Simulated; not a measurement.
# S4Mn2Co, r2SCAN: a self-consistent calculation at fixed positions

Program: an electronic-structure code (development build), plane waves with its own PAW datasets. The cell is a known structure type with other elements put in, at an estimated volume. It was generated, and needn't be a real material.

## Input

Lengths are in Å, energies in eV and positions fractional. Keys for the starting density, mixing and convergence are left out.

```yaml
crystal:
  lattice:
    - [0.0, 5.33887661, 0.0]
    - [5.33887661, 0.0, 0.0]
    - [2.66943831, 2.66943831, -4.96077974]
  atoms:
    - { symbol: S, position: [0.405, 0.405, 0.73] }
    - { symbol: S, position: [0.595, 0.135, 0.27] }
    - { symbol: S, position: [0.865, 0.865, 0.73] }
    - { symbol: S, position: [0.135, 0.595, 0.27] }
    - { symbol: Mn, position: [0.75, 0.25, 0.5] }
    - { symbol: Mn, position: [0.5, 0.5, 0.0] }
    - { symbol: Co, position: [0.0, 0.0, 0.0] }
kpoints:
  mp_grid: { grid: [4, 4, 4], shift: [0.0, 0.0, 0.0] }
magnetization:
  spin_polarized: false
scf:
  occupations: { method: fermi_dirac, width: 0.0233 }
  lower_state_search: "off"
hamiltonian:
  pseudopotentials: { kind: paw }
  xc: r2scan
basis:
  ecutwfc: 500
```

## Result

- Free energy: -16562.9147 eV per cell, -2366.1307 eV per atom (its zero depends on the PAW datasets)
- Energy extrapolated to zero smearing: -16562.9072 eV per cell
- Valence electrons: 71
- k-points at the start of the run: 14
- Spin: not polarised

Electrons near each atom are the smooth valence density's integral over a sphere (radii in Å: S 1.32, Mn 1.40, Co 1.39). The spheres may overlap, only waves up to 11 Å⁻¹ are summed, and the values aren't ionic charges.

| Atom | Electrons |
|---|---|
| S 1 | 5.41 |
| S 2 | 5.41 |
| S 3 | 5.41 |
| S 4 | 5.41 |
| Mn 5 | 14.90 |
| Mn 6 | 14.99 |
| Co 7 | 16.23 |

Long-wave Fourier components of the smooth valence density, as its integral over the cell times exp(-iG·r), in electrons:

| h k l | d, Å | Re | Im |
|---|---|---|---|
| 0 0 1 | 4.961 | 12.7 | 0.00 |
| 0 1 1 | 4.701 | 0.71 | 12.6 |
| 1 0 1 | 4.701 | 0.71 | -12.6 |
| 0 1 0 | 4.701 | 0.71 | -12.6 |
| 1 0 0 | 4.701 | 0.71 | 12.6 |
| 1 1 1 | 3.775 | 14.0 | 0.00 |
| 1 -1 0 | 3.775 | 14.0 | 0.00 |
| 1 1 0 | 3.004 | 33.3 | 10.2 |
| 1 1 2 | 3.004 | 33.3 | -10.2 |
| 1 -1 1 | 3.004 | 33.3 | 10.2 |
| 1 -1 -1 | 3.004 | 33.3 | -10.2 |
| 0 1 2 | 2.812 | 3.13 | -9.88 |
| 1 0 2 | 2.812 | 3.13 | 9.88 |
| 0 1 -1 | 2.812 | 3.13 | 9.88 |

This state isn't known to be the ground state.
